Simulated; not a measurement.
# S8W6Sr, a composed functional: a self-consistent calculation at fixed positions

Program: an electronic-structure code (development build), plane waves with its own PAW datasets. The cell is a known structure type with other elements put in, then strained and with its atoms displaced. It was generated, and needn't be a real material.

## Input

Lengths are in Å, energies in eV and positions fractional. Keys for the starting density, mixing and convergence are left out.

```yaml
crystal:
  lattice:
    - [6.608047, 0.017967, 0.144861]
    - [0.133522, 6.580417, -0.028657]
    - [0.260684, 0.08222, 6.490102]
  atoms:
    - { symbol: S, position: [0.365978, 0.144625, 0.730236] }
    - { symbol: S, position: [0.727681, 0.390954, 0.137524] }
    - { symbol: S, position: [0.115051, 0.740361, 0.372871] }
    - { symbol: S, position: [0.629659, 0.859622, 0.2497] }
    - { symbol: S, position: [0.253122, 0.625048, 0.862408] }
    - { symbol: S, position: [0.860996, 0.285618, 0.627134] }
    - { symbol: S, position: [0.251682, 0.245496, 0.235249] }
    - { symbol: S, position: [0.75538, 0.745339, 0.767694] }
    - { symbol: W, position: [0.235435, 0.403582, 0.55962] }
    - { symbol: W, position: [0.55882, 0.222018, 0.415476] }
    - { symbol: W, position: [0.425322, 0.578665, 0.235159] }
    - { symbol: W, position: [0.768298, 0.588384, 0.441954] }
    - { symbol: W, position: [0.44821, 0.756603, 0.586971] }
    - { symbol: W, position: [0.568081, 0.424966, 0.782662] }
    - { symbol: Sr, position: [0.991366, 0.006285, 0.99517] }
kpoints:
  mp_grid: { grid: [3, 3, 3], shift: [0.5, 0.0, 0.5] }
magnetization:
  spin_polarized: false
scf:
  occupations: { method: fermi_dirac }
  lower_state_search: "off"
hamiltonian:
  pseudopotentials: { kind: paw }
  xc: { exchange: { rpbe: 0.55, pbe: 0.45 }, correlation: pbe }
basis:
  ecutwfc: 420
```

## Result

- Free energy: -73139.1268 eV per cell, -4875.9418 eV per atom (its zero depends on the PAW datasets)
- Energy extrapolated to zero smearing: -73139.0005 eV per cell
- Valence electrons: 142
- k-points at the start of the run: 14
- Spin: not polarised

Electrons near each atom are the smooth valence density's integral over a sphere (radii in Å: S 1.32, W 1.40, Sr 1.40). The spheres may overlap, only waves up to 11 Å⁻¹ are summed, and the values aren't ionic charges.

| Atom | Electrons |
|---|---|
| S 1 | 5.85 |
| S 2 | 5.74 |
| S 3 | 5.51 |
| S 4 | 5.70 |
| S 5 | 5.65 |
| S 6 | 5.69 |
| S 7 | 5.62 |
| S 8 | 5.64 |
| W 9 | 13.00 |
| W 10 | 12.86 |
| W 11 | 12.93 |
| W 12 | 13.00 |
| W 13 | 12.92 |
| W 14 | 12.92 |
| Sr 15 | 8.03 |

Long-wave Fourier components of the smooth valence density, as its integral over the cell times exp(-iG·r), in electrons:

| h k l | d, Å | Re | Im |
|---|---|---|---|
| 1 0 0 | 6.595 | -34.4 | 0.83 |
| 0 1 0 | 6.580 | -33.5 | 0.01 |
| 0 0 1 | 6.483 | -31.5 | 0.26 |
| 1 0 1 | 4.773 | 17.0 | 0.78 |
| 1 1 0 | 4.711 | 14.0 | 0.33 |
| 0 1 1 | 4.636 | 17.8 | -0.85 |
| 1 -1 0 | 4.607 | 17.8 | -0.57 |
| 0 1 -1 | 4.600 | 12.1 | 1.27 |
| 1 0 -1 | 4.487 | 12.6 | 0.31 |
| 1 1 1 | 3.905 | 18.8 | 0.41 |
| 1 -1 1 | 3.824 | 8.07 | 1.01 |
| 1 1 -1 | 3.724 | 12.0 | -0.20 |
| 1 -1 -1 | 3.690 | 7.69 | -0.47 |
| 2 0 0 | 3.298 | -0.85 | 0.31 |

This state isn't known to be the ground state.
